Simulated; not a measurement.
# KCu3Pb, a composed functional: a self-consistent calculation at fixed positions

Program: an electronic-structure code (development build), plane waves with its own PAW datasets. The cell is a known structure type with other elements put in, then strained and with its atoms displaced. It was generated, and needn't be a real material.

## Input

Lengths are in Å, energies in eV and positions fractional. Keys for the starting density, mixing and convergence are left out.

```yaml
crystal:
  lattice:
    - [4.912782, 0.008601, 0.017548]
    - [0.008601, 4.96525, 0.006725]
    - [0.017548, 0.006725, 4.914185]
  atoms:
    - { symbol: K, position: [0.456703, 0.511478, 0.457801] }
    - { symbol: Cu, position: [0.526958, 0.982987, 0.021737] }
    - { symbol: Cu, position: [0.949865, 0.508764, 0.955266] }
    - { symbol: Cu, position: [0.044294, 0.013354, 0.474859] }
    - { symbol: Pb, position: [0.001451, 0.026386, 0.020059] }
kpoints:
  mp_grid: { grid: [2, 2, 2], shift: [0, 0, 0] }
magnetization:
  spin_polarized: false
scf:
  occupations: { method: fermi_dirac }
hamiltonian:
  pseudopotentials: { kind: paw }
  xc:
    exchange: pbe
    correlation: pbe
    exx: { coeff: 0.236, omega: 0.12 }
basis:
  ecutwfc: 420
```

## Result

The hybrid ran on the mesh above. Its free energy and density were then corrected to a 4×4×4 mesh, by adding the change that a PBE run showed between the two meshes.

- Free energy: -33318.6255 eV per cell, -6663.7251 eV per atom (its zero depends on the PAW datasets)
- Valence electrons: 80
- k-points at the start of the run: 8
- Spin: not polarised

Electrons near each atom are the smooth valence density's integral over a sphere (radii in Å: K 1.40, Cu 1.40, Pb 1.40). The spheres may overlap, only waves up to 11 Å⁻¹ are summed, and the values aren't ionic charges.

| Atom | Electrons |
|---|---|
| K 1 | 7.84 |
| Cu 2 | 18.51 |
| Cu 3 | 18.42 |
| Cu 4 | 18.57 |
| Pb 5 | 12.56 |

Long-wave Fourier components of the smooth valence density, as its integral over the cell times exp(-iG·r), in electrons:

| h k l | d, Å | Re | Im |
|---|---|---|---|
| 0 1 0 | 4.965 | 20.9 | 0.02 |
| 0 0 1 | 4.914 | 20.6 | -3.47 |
| 1 0 0 | 4.913 | 20.0 | 1.52 |
| 1 1 0 | 3.498 | -1.86 | -8.93 |
| 0 1 1 | 3.497 | -1.19 | -6.53 |
| 0 1 -1 | 3.488 | -0.64 | 10.4 |
| 1 0 1 | 3.487 | -3.89 | 17.0 |
| 1 -1 0 | 3.486 | -0.27 | -1.10 |
| 1 0 -1 | 3.462 | 0.18 | 8.65 |
| 1 1 1 | 2.859 | -37.8 | -5.91 |
| 1 -1 1 | 2.848 | -35.6 | -4.94 |
| 1 1 -1 | 2.841 | -38.6 | 6.32 |
| 1 -1 -1 | 2.839 | -39.7 | 7.26 |
| 0 2 0 | 2.483 | 48.9 | -3.34 |

This state isn't known to be the ground state.
